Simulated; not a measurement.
# Ir2As4Al2K4, r2SCAN: a self-consistent calculation at fixed positions

Program: an electronic-structure code (development build), plane waves with its own PAW datasets. The cell is a known structure type with other elements put in, at an estimated volume. It was generated, and needn't be a real material.

## Input

Lengths are in Å, energies in eV and positions fractional. Keys for the starting density, mixing and convergence are left out.

```yaml
crystal:
  lattice:
    - [0.0, 0.0, 6.464313]
    - [6.452877, 0.0, 0.0]
    - [3.226438, 7.284968, -3.232157]
  atoms:
    - { symbol: Ir, position: [0.25, 0.0, 0.0] }
    - { symbol: Ir, position: [0.75, 0.0, 0.0] }
    - { symbol: As, position: [0.60102, 0.61508, 0.20204] }
    - { symbol: As, position: [0.39898, 0.38492, 0.79796] }
    - { symbol: As, position: [0.89898, 0.81712, 0.79796] }
    - { symbol: As, position: [0.10102, 0.18288, 0.20204] }
    - { symbol: Al, position: [0.75, 0.5, 0.0] }
    - { symbol: Al, position: [0.25, 0.5, 0.0] }
    - { symbol: K, position: [0.8239, 0.41513, 0.6478] }
    - { symbol: K, position: [0.1761, 0.58487, 0.3522] }
    - { symbol: K, position: [0.6761, 0.06293, 0.3522] }
    - { symbol: K, position: [0.3239, 0.93707, 0.6478] }
kpoints:
  mp_grid: { grid: [3, 3, 3], shift: [0.0, 0.0, 0.5] }
magnetization:
  spin_polarized: false
scf:
  occupations: { method: fermi_dirac }
  lower_state_search: "off"
hamiltonian:
  pseudopotentials: { kind: paw }
  xc: r2scan
basis:
  ecutwfc: 500
```

## Result

- Free energy: -50608.4851 eV per cell, -4217.3738 eV per atom (its zero depends on the PAW datasets)
- Energy extrapolated to zero smearing: -50608.3307 eV per cell
- Valence electrons: 136
- k-points at the start of the run: 8
- Spin: not polarised

Electrons near each atom are the smooth valence density's integral over a sphere (radii in Å: Ir 1.40, As 1.40, Al 1.40, K 1.40). The spheres may overlap, only waves up to 11 Å⁻¹ are summed, and the values aren't ionic charges.

| Atom | Electrons |
|---|---|
| Ir 1 | 15.61 |
| Ir 2 | 15.61 |
| As 3 | 14.05 |
| As 4 | 14.05 |
| As 5 | 14.05 |
| As 6 | 14.05 |
| Al 7 | 2.01 |
| Al 8 | 2.01 |
| K 9 | 7.87 |
| K 10 | 7.87 |
| K 11 | 7.87 |
| K 12 | 7.87 |

Long-wave Fourier components of the smooth valence density, as its integral over the cell times exp(-iG·r), in electrons:

| h k l | d, Å | Re | Im |
|---|---|---|---|
| 0 0 1 | 7.285 | 33.3 | 0.00 |
| 0 1 0 | 5.900 | 17.5 | 0.00 |
| 0 1 1 | 5.900 | 17.5 | 0.00 |
| 0 1 2 | 3.880 | 24.0 | 0.00 |
| 0 1 -1 | 3.880 | 24.0 | 0.00 |
| 1 1 1 | 3.869 | -24.0 | 0.00 |
| 1 1 -1 | 3.869 | 24.0 | 0.00 |
| 1 -1 0 | 3.869 | 24.0 | 0.00 |
| 1 -1 -2 | 3.869 | -24.0 | 0.00 |
| 0 0 2 | 3.643 | -19.1 | 0.00 |
| 2 0 -1 | 3.232 | 41.2 | 0.00 |
| 0 2 1 | 3.226 | -37.0 | 0.00 |
| 2 0 0 | 2.954 | -20.8 | 0.00 |
| 2 0 -2 | 2.954 | -20.8 | 0.00 |

This state isn't known to be the ground state.
